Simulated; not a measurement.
# YbGe2Au2, a composed functional: a self-consistent calculation at fixed positions

Program: an electronic-structure code (development build), plane waves with its own PAW datasets. The cell is a known structure type with other elements put in, then strained and with its atoms displaced. It was generated, and needn't be a real material.

## Input

Lengths are in Å, energies in eV and positions fractional. Keys for the starting density, mixing and convergence are left out.

```yaml
crystal:
  lattice:
    - [-0.062234, 4.359334, 0.057842]
    - [4.455938, -0.062234, 0.066316]
    - [2.119447, 2.081036, -5.064965]
  atoms:
    - { symbol: Yb, position: [0.021537, 0.012556, 0.020495] }
    - { symbol: Ge, position: [0.446431, 0.38972, 0.227788] }
    - { symbol: Ge, position: [0.571769, 0.589702, 0.783717] }
    - { symbol: Au, position: [0.764743, 0.275, 0.505298] }
    - { symbol: Au, position: [0.243449, 0.766174, 0.531753] }
kpoints:
  mp_grid: { grid: [5, 4, 4], shift: [0.5, 0.5, 0.0] }
magnetization:
  spin_polarized: false
scf:
  occupations: { method: fermi_dirac, width: 0.0164 }
  lower_state_search: "off"
hamiltonian:
  pseudopotentials: { kind: paw }
  xc: { exchange: { b88: 0.84, rpw86: 0.16 }, correlation: pbe }
basis:
  ecutwfc: 420
```

## Result

- Free energy: -48846.5286 eV per cell, -9769.3057 eV per atom (its zero depends on the PAW datasets)
- Energy extrapolated to zero smearing: -48846.5281 eV per cell
- Valence electrons: 90
- k-points at the start of the run: 40
- Spin: not polarised

Electrons near each atom are the smooth valence density's integral over a sphere (radii in Å: Yb 1.40, Ge 1.40, Au 1.40). The spheres may overlap, only waves up to 11 Å⁻¹ are summed, and the values aren't ionic charges.

| Atom | Electrons |
|---|---|
| Yb 1 | 21.97 |
| Ge 2 | 13.20 |
| Ge 3 | 13.33 |
| Au 4 | 17.99 |
| Au 5 | 17.98 |

Long-wave Fourier components of the smooth valence density, as its integral over the cell times exp(-iG·r), in electrons:

| h k l | d, Å | Re | Im |
|---|---|---|---|
| 0 0 1 | 5.124 | -6.92 | 0.90 |
| 0 1 0 | 4.130 | 0.09 | -2.59 |
| 1 0 0 | 4.049 | 0.14 | -1.45 |
| 0 1 1 | 4.039 | 0.94 | -3.98 |
| 1 0 1 | 3.971 | 6.74 | -3.88 |
| 1 -1 0 | 3.160 | 11.8 | -5.86 |
| 1 1 1 | 3.070 | 10.8 | 0.31 |
| 0 1 -1 | 2.751 | 25.9 | 1.53 |
| 1 0 -1 | 2.724 | 16.2 | -0.47 |
| 1 -1 1 | 2.692 | 35.1 | -2.93 |
| 1 -1 -1 | 2.687 | 42.9 | 5.06 |
| 1 1 0 | 2.682 | 45.0 | -6.42 |
| 0 1 2 | 2.671 | 27.1 | -6.17 |
| 1 0 2 | 2.654 | 25.0 | -6.98 |

This state isn't known to be the ground state.
